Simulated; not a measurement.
# Cd4Sn4Na8S16, r2SCAN: a self-consistent calculation at fixed positions

Program: an electronic-structure code (development build), plane waves with its own PAW datasets. The cell is strained, with displaced atoms. It was generated, and needn't be a real material.

## Input

Lengths are in Å, energies in eV and positions fractional. Keys for the starting density, mixing and convergence are left out.

```yaml
crystal:
  lattice:
    - [-9.446852, 4.83359, 4.794446]
    - [4.669945, 0.03303, 4.67644]
    - [4.769543, 9.651709, -4.694414]
  atoms:
    - { symbol: Cd, position: [0.757463, 0.391745, 0.626474] }
    - { symbol: Cd, position: [0.257288, 0.150909, 0.88572] }
    - { symbol: Cd, position: [0.756735, 0.888479, 0.125685] }
    - { symbol: Cd, position: [0.254458, 0.606668, 0.377946] }
    - { symbol: Sn, position: [0.131013, 0.072738, 0.198702] }
    - { symbol: Sn, position: [0.141432, 0.573748, 0.683836] }
    - { symbol: Sn, position: [0.631509, 0.299856, 0.944769] }
    - { symbol: Sn, position: [0.620413, 0.825362, 0.431957] }
    - { symbol: Na, position: [0.389312, 0.177901, 0.590267] }
    - { symbol: Na, position: [0.412328, 0.699171, 0.101843] }
    - { symbol: Na, position: [0.898618, 0.436485, 0.348879] }
    - { symbol: Na, position: [0.90287, 0.943394, 0.849915] }
    - { symbol: Na, position: [0.520317, 0.259646, 0.270098] }
    - { symbol: Na, position: [0.023389, 0.016557, 0.540248] }
    - { symbol: Na, position: [0.52066, 0.741089, 0.769415] }
    - { symbol: Na, position: [0.029852, 0.49839, 0.022123] }
    - { symbol: S, position: [0.093216, 0.258852, 0.340829] }
    - { symbol: S, position: [0.601269, 0.039751, 0.591979] }
    - { symbol: S, position: [0.095093, 0.751197, 0.832339] }
    - { symbol: S, position: [0.577917, 0.52416, 0.089549] }
    - { symbol: S, position: [0.281944, 0.432774, 0.727713] }
    - { symbol: S, position: [0.789933, 0.180261, 0.984948] }
    - { symbol: S, position: [0.275079, 0.924321, 0.225962] }
    - { symbol: S, position: [0.784419, 0.635691, 0.488119] }
    - { symbol: S, position: [0.681169, 0.033215, 0.280531] }
    - { symbol: S, position: [0.677357, 0.53948, 0.785537] }
    - { symbol: S, position: [0.179532, 0.324697, 0.045237] }
    - { symbol: S, position: [0.195758, 0.813675, 0.536136] }
    - { symbol: S, position: [0.957747, 0.28986, 0.668056] }
    - { symbol: S, position: [0.439973, 0.996158, 0.905407] }
    - { symbol: S, position: [0.962075, 0.753837, 0.159649] }
    - { symbol: S, position: [0.457427, 0.514204, 0.403156] }
kpoints:
  mp_grid: { grid: [2, 3, 2], shift: [0.0, 0.5, 0.5] }
magnetization:
  spin_polarized: false
scf:
  occupations: { method: methfessel_paxton, width: 0.0404 }
  lower_state_search: "off"
hamiltonian:
  pseudopotentials: { kind: paw }
  xc: r2scan
basis:
  ecutwfc: 500
```

## Result

- Free energy: -83655.5137 eV per cell, -2614.2348 eV per atom (its zero depends on the PAW datasets)
- Energy extrapolated to zero smearing: -83655.5137 eV per cell
- Valence electrons: 304
- k-points at the start of the run: 6
- Spin: not polarised

Electrons near each atom are the smooth valence density's integral over a sphere (radii in Å: Cd 1.40, Sn 1.40, Na 1.40, S 1.32). The spheres may overlap, only waves up to 11 Å⁻¹ are summed, and the values aren't ionic charges.

| Atom | Electrons |
|---|---|
| Cd 1 | 18.89 |
| Cd 2 | 18.60 |
| Cd 3 | 18.68 |
| Cd 4 | 18.65 |
| Sn 5 | 12.63 |
| Sn 6 | 12.71 |
| Sn 7 | 12.37 |
| Sn 8 | 12.34 |
| Na 9 | 8.17 |
| Na 10 | 8.23 |
| Na 11 | 8.17 |
| Na 12 | 8.13 |
| Na 13 | 8.29 |
| Na 14 | 8.24 |
| Na 15 | 8.29 |
| Na 16 | 8.43 |
| S 17 | 5.47 |
| S 18 | 5.34 |
| S 19 | 5.38 |
| S 20 | 5.31 |
| S 21 | 5.61 |
| S 22 | 5.51 |
| S 23 | 5.52 |
| S 24 | 5.41 |
| S 25 | 5.44 |
| S 26 | 5.35 |
| S 27 | 5.36 |
| S 28 | 5.38 |
| S 29 | 5.37 |
| S 30 | 5.27 |
| S 31 | 5.30 |
| S 32 | 5.37 |

Long-wave Fourier components of the smooth valence density, as the integral over the cell of the density times exp(-iG·r), in electrons:

| h k l | d, Å | Re | Im |
|---|---|---|---|
| 0 0 1 | 11.599 | 0.05 | -1.49 |
| 1 0 0 | 11.041 | -0.83 | -3.23 |
| 1 0 -1 | 8.708 | -0.20 | -0.58 |
| 1 0 1 | 7.436 | -0.29 | 2.85 |
| 0 1 0 | 6.341 | -5.09 | -4.42 |
| 1 -1 0 | 6.322 | -0.24 | 5.71 |
| 0 0 2 | 5.800 | 0.07 | -3.29 |
| 1 -1 -1 | 5.680 | -1.57 | 4.86 |
| 0 1 -1 | 5.651 | 4.49 | 1.74 |
| 2 0 0 | 5.520 | -39.1 | -32.8 |
| 1 0 -2 | 5.502 | -35.5 | 29.6 |
| 0 1 1 | 5.480 | 45.7 | -25.5 |
| 1 -1 1 | 5.430 | 49.0 | -18.9 |
| 2 0 -1 | 5.319 | 4.30 | 2.36 |

This state isn't known to be the ground state.
